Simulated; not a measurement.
# Si2HoCr2, PBE: a self-consistent calculation at fixed positions

Program: an electronic-structure code (development build), plane waves with its own PAW datasets. The cell is strained, with displaced atoms. It was generated, and needn't be a real material.

## Input

Lengths are in Å, energies in eV and positions fractional. Keys for the starting density, mixing and convergence are left out.

```yaml
crystal:
  lattice:
    - [-0.160225, 3.994848, -0.055697]
    - [3.994121, -0.160225, -0.15721]
    - [2.131082, 1.993176, -5.414553]
  atoms:
    - { symbol: Si, position: [0.363421, 0.399252, 0.293081] }
    - { symbol: Si, position: [0.650445, 0.648221, 0.721003] }
    - { symbol: Ho, position: [0.066746, 0.055992, 0.012727] }
    - { symbol: Cr, position: [0.725501, 0.189092, 0.559061] }
    - { symbol: Cr, position: [0.29693, 0.743013, 0.490499] }
kpoints:
  mp_grid: { grid: [5, 5, 4], shift: [0.5, 0.0, 0.0] }
magnetization:
  spin_polarized: false
scf:
  occupations: { method: fermi_dirac }
  lower_state_search: "off"
hamiltonian:
  pseudopotentials: { kind: paw }
  xc: pbe
basis:
  ecutwfc: 420
```

## Result

- Free energy: -19343.5067 eV per cell, -3868.7013 eV per atom (its zero depends on the PAW datasets)
- Energy extrapolated to zero smearing: -19343.1071 eV per cell
- Valence electrons: 57
- k-points at the start of the run: 51
- Spin: not polarised

Electrons near each atom are the smooth valence density's integral over a sphere (radii in Å: Si 1.40, Ho 1.40, Cr 1.40). The spheres may overlap, only waves up to 11 Å⁻¹ are summed, and the values aren't ionic charges.

| Atom | Electrons |
|---|---|
| Si 1 | 3.80 |
| Si 2 | 4.25 |
| Ho 3 | 18.95 |
| Cr 4 | 13.94 |
| Cr 5 | 13.89 |

Long-wave Fourier components of the smooth valence density, as its integral over the cell times exp(-iG·r), in electrons:

| h k l | d, Å | Re | Im |
|---|---|---|---|
| 0 0 1 | 5.293 | -7.06 | 2.34 |
| 0 1 1 | 3.825 | 13.3 | -6.15 |
| 1 0 1 | 3.770 | 11.5 | -7.33 |
| 1 0 0 | 3.688 | 7.04 | -5.84 |
| 0 1 0 | 3.625 | 15.4 | -4.13 |
| 1 -1 0 | 2.936 | -2.35 | 4.61 |
| 0 1 2 | 2.752 | 8.20 | -6.29 |
| 1 1 1 | 2.705 | -7.37 | -9.67 |
| 1 0 2 | 2.686 | 15.2 | -8.35 |
| 0 0 2 | 2.647 | 25.6 | -6.63 |
| 1 -1 -1 | 2.608 | 27.9 | -2.09 |
| 1 0 -1 | 2.599 | 19.9 | -3.43 |
| 0 1 -1 | 2.538 | 6.81 | -5.64 |
| 1 -1 1 | 2.530 | 26.3 | -8.72 |

This state isn't known to be the ground state.
